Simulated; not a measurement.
# AgN2Fe, r2SCAN with spin-orbit coupling: a self-consistent calculation at fixed positions

Program: an electronic-structure code (development build), plane waves with its own PAW datasets. The cell is a known structure type with other elements put in, then strained and with its atoms displaced. It was generated, and needn't be a real material.

## Input

Lengths are in Å, energies in eV and positions fractional. Keys for the starting density, mixing and convergence are left out.

```yaml
crystal:
  lattice:
    - [2.988234, -0.008704, -0.021758]
    - [-1.501655, 2.575819, 0.038691]
    - [-1.540994, 0.926987, 6.089837]
  atoms:
    - { symbol: Ag, position: [0.010319, 0.027347, 0.991289] }
    - { symbol: "N", position: [0.141476, 0.898153, 0.32757] }
    - { symbol: "N", position: [0.896895, 0.123437, 0.656813] }
    - { symbol: Fe, position: [0.502257, 0.523731, 0.517071] }
kpoints:
  mp_grid: { grid: [7, 7, 3], shift: [0.5, 0.0, 0.5] }
magnetization:
  noncollinear: true
  spin_orbit: true
scf:
  occupations: { method: fermi_dirac, width: 0.0123 }
hamiltonian:
  pseudopotentials: { kind: paw_fr }
  xc: r2scan
basis:
  ecutwfc: 500
```

## Result

- Free energy: -12847.5404 eV per cell, -3211.8851 eV per atom (its zero depends on the PAW datasets)
- Energy extrapolated to zero smearing: -12847.5398 eV per cell
- Valence electrons: 45
- k-points at the start of the run: 74
- Spin: spinor wavefunctions, with every site's spin moment under 0.01 μB

Electrons near each atom are the smooth valence density's integral over a sphere (radii in Å: Ag 1.40, N 1.02, Fe 1.40). The spheres may overlap, only waves up to 11 Å⁻¹ are summed, and the values aren't ionic charges.

| Atom | Electrons |
|---|---|
| Ag 1 | 18.27 |
| N 2 | 4.72 |
| N 3 | 4.93 |
| Fe 4 | 16.64 |

Long-wave Fourier components of the smooth valence density, as its integral over the cell times exp(-iG·r), in electrons:

| h k l | d, Å | Re | Im |
|---|---|---|---|
| 0 0 1 | 6.068 | -2.13 | 2.23 |
| 0 0 2 | 3.034 | 20.5 | -1.40 |
| 1 -1 -1 | 2.572 | 5.73 | -2.44 |
| 1 0 0 | 2.551 | 4.84 | -1.06 |
| 0 1 0 | 2.538 | 5.03 | -0.65 |
| 0 1 1 | 2.488 | 21.3 | -3.81 |
| 1 0 -1 | 2.481 | 21.9 | -0.57 |
| 1 -1 0 | 2.476 | 21.1 | 2.54 |
| 1 -1 -2 | 2.274 | 14.1 | 3.89 |
| 1 0 1 | 2.241 | 14.2 | -0.87 |
| 0 1 -1 | 2.218 | 14.0 | -2.01 |
| 0 1 2 | 2.122 | -3.37 | 2.44 |
| 1 0 -2 | 2.105 | -3.86 | -2.38 |
| 1 -1 1 | 2.087 | -3.84 | 1.16 |

A later search on this cell and these settings reached a state 201 meV per atom lower, so the state above isn't the ground state.
